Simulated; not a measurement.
# KO2Yb, r2SCAN: a self-consistent calculation at fixed positions

Program: an electronic-structure code (development build), plane waves with its own PAW datasets. The cell is a known structure type with other elements put in, at an estimated volume. It was generated, and needn't be a real material.

## Input

Lengths are in Å, energies in eV and positions fractional. Keys for the starting density, mixing and convergence are left out.

```yaml
crystal:
  lattice:
    - [1.680067, 2.909955, 0.0]
    - [-1.680067, 2.909955, 0.0]
    - [0.0, -1.93997, 6.319546]
  atoms:
    - { symbol: K, position: [0.0, 0.0, 0.0] }
    - { symbol: O, position: [0.223, 0.223, 0.669] }
    - { symbol: O, position: [0.777, 0.777, 0.331] }
    - { symbol: Yb, position: [0.5, 0.5, 0.5] }
kpoints:
  mp_grid: { grid: [6, 6, 3], shift: [0.0, 0.0, 0.0] }
magnetization:
  spin_polarized: false
scf:
  occupations: { method: tetrahedron }
  lower_state_search: standard
hamiltonian:
  pseudopotentials: { kind: paw }
  xc: r2scan
basis:
  ecutwfc: 500
```

## Result

- Free energy: -16490.6630 eV per cell, -4122.6658 eV per atom (its zero depends on the PAW datasets)
- Valence electrons: 45
- k-points at the start of the run: 34
- Spin: not polarised

Electrons near each atom are the smooth valence density's integral over a sphere (radii in Å: K 1.40, O 0.95, Yb 1.40). The spheres may overlap, only waves up to 11 Å⁻¹ are summed, and the values aren't ionic charges.

| Atom | Electrons |
|---|---|
| K 1 | 7.89 |
| O 2 | 5.73 |
| O 3 | 5.73 |
| Yb 4 | 22.34 |

Long-wave Fourier components of the smooth valence density, as its integral over the cell times exp(-iG·r), in electrons:

| h k l | d, Å | Re | Im |
|---|---|---|---|
| 0 0 1 | 6.319 | -19.6 | 0.00 |
| 0 0 2 | 3.160 | 17.0 | 0.00 |
| 0 1 0 | 2.876 | -9.55 | 0.00 |
| 1 0 0 | 2.876 | -9.55 | 0.00 |
| 1 1 -1 | 2.876 | -9.55 | 0.00 |
| 1 1 0 | 2.782 | 12.1 | 0.00 |
| 0 1 -1 | 2.782 | 12.1 | 0.00 |
| 1 0 -1 | 2.782 | 12.1 | 0.00 |
| 0 1 1 | 2.480 | 24.7 | 0.00 |
| 1 0 1 | 2.480 | 24.7 | 0.00 |
| 1 1 -2 | 2.480 | 24.7 | 0.00 |
| 0 1 -2 | 2.308 | -4.41 | 0.00 |
| 1 0 -2 | 2.308 | -4.41 | 0.00 |
| 1 1 1 | 2.308 | -4.41 | 0.00 |

This state isn't known to be the ground state.
